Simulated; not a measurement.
# K2F6NiNa, r2SCAN +U: a self-consistent calculation at fixed positions

Program: an electronic-structure code (development build), plane waves with its own PAW datasets. The cell is a known structure type with other elements put in, at an estimated volume. It was generated, and needn't be a real material.

## Input

Lengths are in Å, energies in eV and positions fractional. Keys for the starting density, mixing and convergence are left out.

```yaml
crystal:
  lattice:
    - [0.0, 4.20588, 4.20588]
    - [4.20588, 0.0, 4.20588]
    - [4.20588, 4.20588, 0.0]
  atoms:
    - { symbol: K, position: [0.25, 0.25, 0.25] }
    - { symbol: K, position: [0.75, 0.75, 0.75] }
    - { symbol: F, position: [0.762, 0.238, 0.238] }
    - { symbol: F, position: [0.238, 0.762, 0.238] }
    - { symbol: F, position: [0.238, 0.762, 0.762] }
    - { symbol: F, position: [0.762, 0.238, 0.762] }
    - { symbol: F, position: [0.238, 0.238, 0.762] }
    - { symbol: F, position: [0.762, 0.762, 0.238] }
    - { symbol: Ni, position: [0.0, 0.0, 0.0] }
    - { symbol: Na, position: [0.5, 0.5, 0.5] }
kpoints:
  mp_grid: { grid: [4, 4, 4], shift: [0.0, 0.0, 0.0] }
magnetization:
  spin_polarized: true
  magnetic_field: 4.61
scf:
  occupations: { method: fermi_dirac }
hamiltonian:
  pseudopotentials: { kind: paw }
  xc: r2scan
  hubbard:
    projectors: all-electron-ortho-atomic
    sites: [{ species: Ni, l: d, u_eff: 6.52 }]
basis:
  ecutwfc: 500
```

## Result

- Free energy: -15284.5863 eV per cell, -1528.4586 eV per atom (its zero depends on the PAW datasets)
- Energy extrapolated to zero smearing: -15284.5273 eV per cell
- Valence electrons: 87
- k-points at the start of the run: 8
- Spin: collinear
- Total spin moment of the cell: about 1.0 μB

Electrons near each atom are the smooth valence density's integral over a sphere (radii in Å: K 1.40, F 0.96, Ni 1.38, Na 1.40). The spheres may overlap, only waves up to 11 Å⁻¹ are summed, and the values aren't ionic charges. The spin moments are the program's own, from other spheres that don't overlap.

| Atom | Electrons | Spin moment, μB |
|---|---|---|
| K 1 | 7.80 | 0.00 |
| K 2 | 7.80 | 0.00 |
| F 3 | 6.68 | -0.11 |
| F 4 | 6.68 | -0.11 |
| F 5 | 6.68 | -0.11 |
| F 6 | 6.68 | -0.11 |
| F 7 | 6.68 | -0.11 |
| F 8 | 6.68 | -0.11 |
| Ni 9 | 17.53 | 1.59 |
| Na 10 | 8.61 | 0.00 |

Eigenvalues of the Hubbard occupation matrices (spin up; spin down):

- Ni 9 3d: 0.92 0.92 1.00 1.00 1.00; 0.10 0.10 1.00 1.00 1.00

Long-wave Fourier components of the smooth valence density, as its integral over the cell times exp(-iG·r), in electrons:

| h k l | d, Å | Re | Im |
|---|---|---|---|
| 0 0 1 | 4.856 | 10.8 | 0.00 |
| 0 1 0 | 4.856 | 10.8 | 0.00 |
| 1 0 0 | 4.856 | 10.8 | 0.00 |
| 1 1 1 | 4.856 | 10.8 | 0.00 |
| 0 1 1 | 4.206 | 22.4 | 0.00 |
| 1 0 1 | 4.206 | 22.4 | 0.00 |
| 1 1 0 | 4.206 | 22.4 | 0.00 |
| 0 1 -1 | 2.974 | 19.1 | 0.00 |
| 1 0 -1 | 2.974 | 19.1 | 0.00 |
| 1 1 2 | 2.974 | 19.1 | 0.00 |
| 1 -1 0 | 2.974 | 19.1 | 0.00 |
| 1 2 1 | 2.974 | 19.1 | 0.00 |
| 2 1 1 | 2.974 | 19.1 | 0.00 |
| 0 1 2 | 2.536 | 5.30 | 0.00 |

This state isn't known to be the ground state.
